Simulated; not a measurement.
# Ba2B2O5Mg, r2SCAN: a self-consistent calculation at fixed positions

Program: an electronic-structure code (development build), plane waves with its own PAW datasets. The cell is a crystal's, with a point defect. It was generated, and needn't be a real material.

## Input

Lengths are in Å, energies in eV and positions fractional. Keys for the starting density, mixing and convergence are left out.

```yaml
crystal:
  lattice:
    - [2.757662, 4.705342, -0.034442]
    - [-2.655689, 4.646468, 0.011792]
    - [-0.081641, -3.130748, 5.622257]
  atoms:
    - { symbol: Ba, position: [0.225541, 0.234488, 0.675306] }
    - { symbol: Ba, position: [0.785845, 0.764817, 0.334118] }
    - { symbol: B, position: [0.419893, 0.406296, 0.233883] }
    - { symbol: B, position: [0.594322, 0.585875, 0.770254] }
    - { symbol: O, position: [0.262099, 0.712052, 0.234883] }
    - { symbol: O, position: [0.267461, 0.263807, 0.238454] }
    - { symbol: O, position: [0.715899, 0.254608, 0.231451] }
    - { symbol: O, position: [0.298654, 0.741953, 0.774898] }
    - { symbol: O, position: [0.746279, 0.741333, 0.776375] }
    - { symbol: Mg, position: [0.9935, 0.006814, 0.997445] }
kpoints:
  mp_grid: { grid: [4, 4, 3], shift: [0.0, 0.5, 0.5] }
magnetization:
  spin_polarized: false
scf:
  occupations: { method: fermi_dirac, width: 0.0658 }
  lower_state_search: "off"
hamiltonian:
  pseudopotentials: { kind: paw }
  xc: r2scan
basis:
  ecutwfc: 500
```

## Result

- Free energy: -17024.6043 eV per cell, -1702.4604 eV per atom (its zero depends on the PAW datasets)
- Energy extrapolated to zero smearing: -17024.6043 eV per cell
- Valence electrons: 66
- k-points at the start of the run: 24
- Spin: not polarised

Electrons near each atom are the smooth valence density's integral over a sphere (radii in Å: Ba 1.40, B 1.15, O 0.95, Mg 1.40). The spheres may overlap, only waves up to 11 Å⁻¹ are summed, and the values aren't ionic charges.

| Atom | Electrons |
|---|---|
| Ba 1 | 7.38 |
| Ba 2 | 7.39 |
| B 3 | 5.02 |
| B 4 | 4.04 |
| O 5 | 5.86 |
| O 6 | 5.88 |
| O 7 | 5.87 |
| O 8 | 5.85 |
| O 9 | 5.85 |
| Mg 10 | 9.13 |

Long-wave Fourier components of the smooth valence density, as its integral over the cell times exp(-iG·r), in electrons:

| h k l | d, Å | Re | Im |
|---|---|---|---|
| 0 0 1 | 5.614 | 5.94 | -5.27 |
| 1 0 0 | 4.532 | 3.24 | -4.63 |
| 1 1 -1 | 4.510 | 3.47 | 5.08 |
| 0 1 0 | 4.488 | 3.49 | 4.70 |
| 1 0 -1 | 4.154 | 4.47 | -0.28 |
| 1 1 0 | 4.080 | 4.50 | 1.32 |
| 0 1 -1 | 4.043 | 14.9 | -0.68 |
| 0 1 1 | 3.137 | -2.28 | 1.66 |
| 1 1 -2 | 3.136 | 5.73 | 0.30 |
| 1 0 1 | 3.118 | 5.77 | 0.29 |
| 0 0 2 | 2.807 | -19.8 | 0.79 |
| 1 0 -2 | 2.766 | 16.7 | 4.30 |
| 1 1 1 | 2.727 | 16.9 | -4.39 |
| 2 1 -1 | 2.727 | 2.50 | 0.76 |

This state isn't known to be the ground state.
